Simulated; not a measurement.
# Zn6Ge3La2, a composed functional: a self-consistent calculation at fixed positions

Program: an electronic-structure code (development build), plane waves with its own PAW datasets. The cell matches entry 1533546 of the Crystallography Open Database, at 1.023 times its volume per atom.

## Input

Lengths are in Å, energies in eV and positions fractional. Keys for the starting density, mixing and convergence are left out.

```yaml
crystal:
  lattice:
    - [7.767218, 0.0, 0.0]
    - [-3.883609, 6.726611, 0.0]
    - [0.0, 0.0, 4.181046]
  atoms:
    - { symbol: Zn, position: [0.188, 0.0, 0.0] }
    - { symbol: Zn, position: [0.812, 0.812, 0.0] }
    - { symbol: Zn, position: [0.0, 0.188, 0.0] }
    - { symbol: Ge, position: [0.3775, 0.0, 0.5] }
    - { symbol: Ge, position: [0.6225, 0.6225, 0.5] }
    - { symbol: Ge, position: [0.0, 0.3775, 0.5] }
    - { symbol: La, position: [0.3333, 0.6667, 0.0] }
    - { symbol: La, position: [0.6667, 0.3333, 0.0] }
    - { symbol: Zn, position: [0.7089, 0.0, 0.5] }
    - { symbol: Zn, position: [0.2911, 0.2911, 0.5] }
    - { symbol: Zn, position: [0.0, 0.7089, 0.5] }
kpoints:
  mp_grid: { grid: [3, 3, 4], shift: [0.0, 0.0, 0.5] }
magnetization:
  spin_polarized: false
scf:
  occupations: { method: methfessel_paxton, width: 0.045 }
  lower_state_search: "off"
hamiltonian:
  pseudopotentials: { kind: paw }
  xc: { exchange: r2scan, correlation: pbesol }
basis:
  ecutwfc: 500
```

## Result

- Free energy: -45463.6956 eV per cell, -4133.0632 eV per atom (its zero depends on the PAW datasets)
- Energy extrapolated to zero smearing: -45463.6956 eV per cell
- Valence electrons: 136
- k-points at the start of the run: 8
- Spin: not polarised

Electrons near each atom are the smooth valence density's integral over a sphere (radii in Å: Zn 1.40, Ge 1.40, La 1.40). The spheres may overlap, only waves up to 11 Å⁻¹ are summed, and the values aren't ionic charges.

| Atom | Electrons |
|---|---|
| Zn 1 | 11.41 |
| Zn 2 | 11.41 |
| Zn 3 | 11.41 |
| Ge 4 | 13.21 |
| Ge 5 | 13.21 |
| Ge 6 | 13.21 |
| La 7 | 8.16 |
| La 8 | 8.16 |
| Zn 9 | 11.20 |
| Zn 10 | 11.19 |
| Zn 11 | 11.20 |

Long-wave Fourier components of the smooth valence density, as its integral over the cell times exp(-iG·r), in electrons:

| h k l | d, Å | Re | Im |
|---|---|---|---|
| 0 1 0 | 6.727 | 10.5 | 0.00 |
| 1 0 0 | 6.727 | 10.5 | 0.00 |
| 1 -1 0 | 6.727 | 10.5 | 0.00 |
| 0 0 1 | 4.181 | -21.7 | 0.00 |
| 1 1 0 | 3.884 | -16.8 | -14.3 |
| 1 -2 0 | 3.884 | -16.8 | -14.3 |
| 2 -1 0 | 3.884 | -16.8 | 14.3 |
| 0 1 1 | 3.551 | 11.4 | 0.00 |
| 0 1 -1 | 3.551 | 11.4 | 0.00 |
| 1 0 1 | 3.551 | 11.4 | 0.00 |
| 1 0 -1 | 3.551 | 11.4 | 0.00 |
| 1 -1 1 | 3.551 | 11.4 | 0.00 |
| 1 -1 -1 | 3.551 | 11.4 | 0.00 |
| 0 2 0 | 3.363 | -4.16 | 0.00 |

This state isn't known to be the ground state.
